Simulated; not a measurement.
# F6FeC6Ag3, LDA: a self-consistent calculation at fixed positions

Program: an electronic-structure code (development build), plane waves with its own PAW datasets. The cell is a known structure type with other elements put in, at an estimated volume. It was generated, and needn't be a real material.

## Input

Lengths are in Å, energies in eV and positions fractional. Keys for the starting density, mixing and convergence are left out.

```yaml
crystal:
  lattice:
    - [6.87694149, 0.0, 0.0]
    - [-3.43847074, 5.95561058, 0.0]
    - [0.0, 0.0, 7.698423]
  atoms:
    - { symbol: F, position: [0.34271, 0.0, 0.26911], spin: 0.0 }
    - { symbol: F, position: [0.0, 0.34271, 0.26911], spin: 0.0 }
    - { symbol: F, position: [0.65729, 0.65729, 0.26911], spin: 0.0 }
    - { symbol: F, position: [0.0, 0.65729, 0.73089], spin: 0.0 }
    - { symbol: F, position: [0.65729, 0.0, 0.73089], spin: 0.0 }
    - { symbol: F, position: [0.34271, 0.34271, 0.73089], spin: 0.0 }
    - { symbol: Fe, position: [0.0, 0.0, 0.0], spin: 4.0 }
    - { symbol: C, position: [0.22468, 0.0, 0.15765], spin: 0.0 }
    - { symbol: C, position: [0.0, 0.22468, 0.15765], spin: 0.0 }
    - { symbol: C, position: [0.77532, 0.77532, 0.15765], spin: 0.0 }
    - { symbol: C, position: [0.0, 0.77532, 0.84235], spin: 0.0 }
    - { symbol: C, position: [0.77532, 0.0, 0.84235], spin: 0.0 }
    - { symbol: C, position: [0.22468, 0.22468, 0.84235], spin: 0.0 }
    - { symbol: Ag, position: [0.5, 0.0, 0.5], spin: 0.0 }
    - { symbol: Ag, position: [0.0, 0.5, 0.5], spin: 0.0 }
    - { symbol: Ag, position: [0.5, 0.5, 0.5], spin: 0.0 }
kpoints:
  mp_grid: { grid: [3, 3, 3], shift: [0.0, 0.0, 0.0] }
magnetization:
  spin_polarized: true
scf:
  occupations: { method: fermi_dirac }
hamiltonian:
  pseudopotentials: { kind: paw }
  xc: lda
basis:
  ecutwfc: 420
```

## Result

- Free energy: -32972.0114 eV per cell, -2060.7507 eV per atom (its zero depends on the PAW datasets)
- Energy extrapolated to zero smearing: -32971.8260 eV per cell
- Valence electrons: 139
- k-points at the start of the run: 7
- Spin: collinear
- Total spin moment of the cell: about 7.4 μB

Electrons near each atom are the smooth valence density's integral over a sphere (radii in Å: F 0.96, Fe 1.40, C 1.06, Ag 1.40). The spheres may overlap, only waves up to 11 Å⁻¹ are summed, and the values aren't ionic charges. The spin moments are the program's own, from other spheres that don't overlap.

| Atom | Electrons | Spin moment, μB |
|---|---|---|
| F 1 | 7.01 | 0.07 |
| F 2 | 7.01 | 0.07 |
| F 3 | 7.01 | 0.07 |
| F 4 | 7.01 | 0.07 |
| F 5 | 7.01 | 0.07 |
| F 6 | 7.01 | 0.07 |
| Fe 7 | 16.74 | 2.35 |
| C 8 | 4.80 | 0.20 |
| C 9 | 4.80 | 0.20 |
| C 10 | 4.80 | 0.20 |
| C 11 | 4.80 | 0.20 |
| C 12 | 4.80 | 0.20 |
| C 13 | 4.80 | 0.20 |
| Ag 14 | 18.05 | -0.01 |
| Ag 15 | 18.05 | -0.01 |
| Ag 16 | 18.05 | -0.01 |

Long-wave Fourier components of the smooth valence density, as its integral over the cell times exp(-iG·r), in electrons:

| h k l | d, Å | Re | Im |
|---|---|---|---|
| 0 0 1 | 7.698 | -30.8 | 0.00 |
| 0 1 0 | 5.956 | 5.29 | 0.00 |
| 1 0 0 | 5.956 | 5.29 | 0.00 |
| 1 -1 0 | 5.956 | 5.29 | 0.00 |
| 0 1 1 | 4.711 | 34.5 | 0.00 |
| 0 1 -1 | 4.711 | 34.5 | 0.00 |
| 1 0 1 | 4.711 | 34.5 | 0.00 |
| 1 0 -1 | 4.711 | 34.5 | 0.00 |
| 1 -1 1 | 4.711 | 34.5 | 0.00 |
| 1 -1 -1 | 4.711 | 34.5 | 0.00 |
| 0 0 2 | 3.849 | 17.2 | 0.00 |
| 1 1 0 | 3.438 | -21.2 | 0.00 |
| 1 -2 0 | 3.438 | -21.2 | 0.00 |
| 2 -1 0 | 3.438 | -21.2 | 0.00 |

This state isn't known to be the ground state.
